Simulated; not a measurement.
# Cr4Cu2O4, r2SCAN: a self-consistent calculation at fixed positions

Program: an electronic-structure code (development build), plane waves with its own PAW datasets. The cell is a stack of two films. It was generated, and needn't be a real material.

## Input

Lengths are in Å, energies in eV and positions fractional. Keys for the starting density, mixing and convergence are left out.

```yaml
crystal:
  lattice:
    - [2.829202, 0.018611, 0.019845]
    - [-1.193628, 2.617964, -0.008077]
    - [0.09463, 0.002188, 13.702712]
  atoms:
    - { symbol: Cr, position: [0.810107, 0.721002, 0.058625] }
    - { symbol: Cr, position: [0.299052, 0.227619, 0.172936] }
    - { symbol: Cr, position: [0.776104, 0.711534, 0.293108] }
    - { symbol: Cr, position: [0.311589, 0.226025, 0.412017] }
    - { symbol: Cu, position: [0.151158, 0.696798, 0.631758] }
    - { symbol: Cu, position: [0.816475, 0.999538, 0.869854] }
    - { symbol: O, position: [0.870702, 0.022122, 0.686628] }
    - { symbol: O, position: [0.468498, 0.322269, 0.927924] }
    - { symbol: O, position: [0.499033, 0.347994, 0.576971] }
    - { symbol: O, position: [0.184025, 0.717229, 0.810912] }
kpoints:
  mp_grid: { grid: [7, 7, 2], shift: [0.0, 0.5, 0.5] }
magnetization:
  spin_polarized: false
scf:
  occupations: { method: fermi_dirac }
  lower_state_search: "off"
hamiltonian:
  pseudopotentials: { kind: paw }
  xc: r2scan
total_charge: -1
basis:
  ecutwfc: 500
```

## Result

- Free energy: -29038.7794 eV per cell, -2903.8779 eV per atom (its zero depends on the PAW datasets)
- Energy extrapolated to zero smearing: -29038.6275 eV per cell
- Valence electrons: 119
- k-points at the start of the run: 49
- Spin: not polarised

Electrons near each atom are the smooth valence density's integral over a sphere (radii in Å: Cr 1.40, Cu 1.40, O 0.95). The spheres may overlap, only waves up to 11 Å⁻¹ are summed, and the values aren't ionic charges.

| Atom | Electrons |
|---|---|
| Cr 1 | 13.80 |
| Cr 2 | 14.22 |
| Cr 3 | 14.15 |
| Cr 4 | 13.59 |
| Cu 5 | 20.93 |
| Cu 6 | 20.67 |
| O 7 | 5.85 |
| O 8 | 5.82 |
| O 9 | 5.79 |
| O 10 | 5.78 |

Long-wave Fourier components of the smooth valence density, as its integral over the cell times exp(-iG·r), in electrons:

| h k l | d, Å | Re | Im |
|---|---|---|---|
| 0 0 1 | 13.702 | 3.96 | 6.29 |
| 0 0 2 | 6.851 | -7.15 | -1.42 |
| 0 0 3 | 4.567 | 3.97 | 14.3 |
| 0 0 4 | 3.425 | -37.1 | -0.84 |
| 0 0 5 | 2.740 | 2.91 | -26.7 |
| 0 1 0 | 2.626 | 7.00 | 9.07 |
| 1 0 0 | 2.582 | 8.38 | 0.15 |
| 0 1 1 | 2.579 | -0.89 | 9.83 |
| 0 1 -1 | 2.579 | 19.6 | -7.00 |
| 1 0 1 | 2.543 | 1.78 | 31.8 |
| 1 0 -1 | 2.531 | 2.17 | 8.64 |
| 0 1 2 | 2.452 | 6.80 | 7.52 |
| 0 1 -2 | 2.452 | -15.6 | -21.7 |
| 1 0 2 | 2.426 | -23.4 | -4.82 |

This state isn't known to be the ground state.
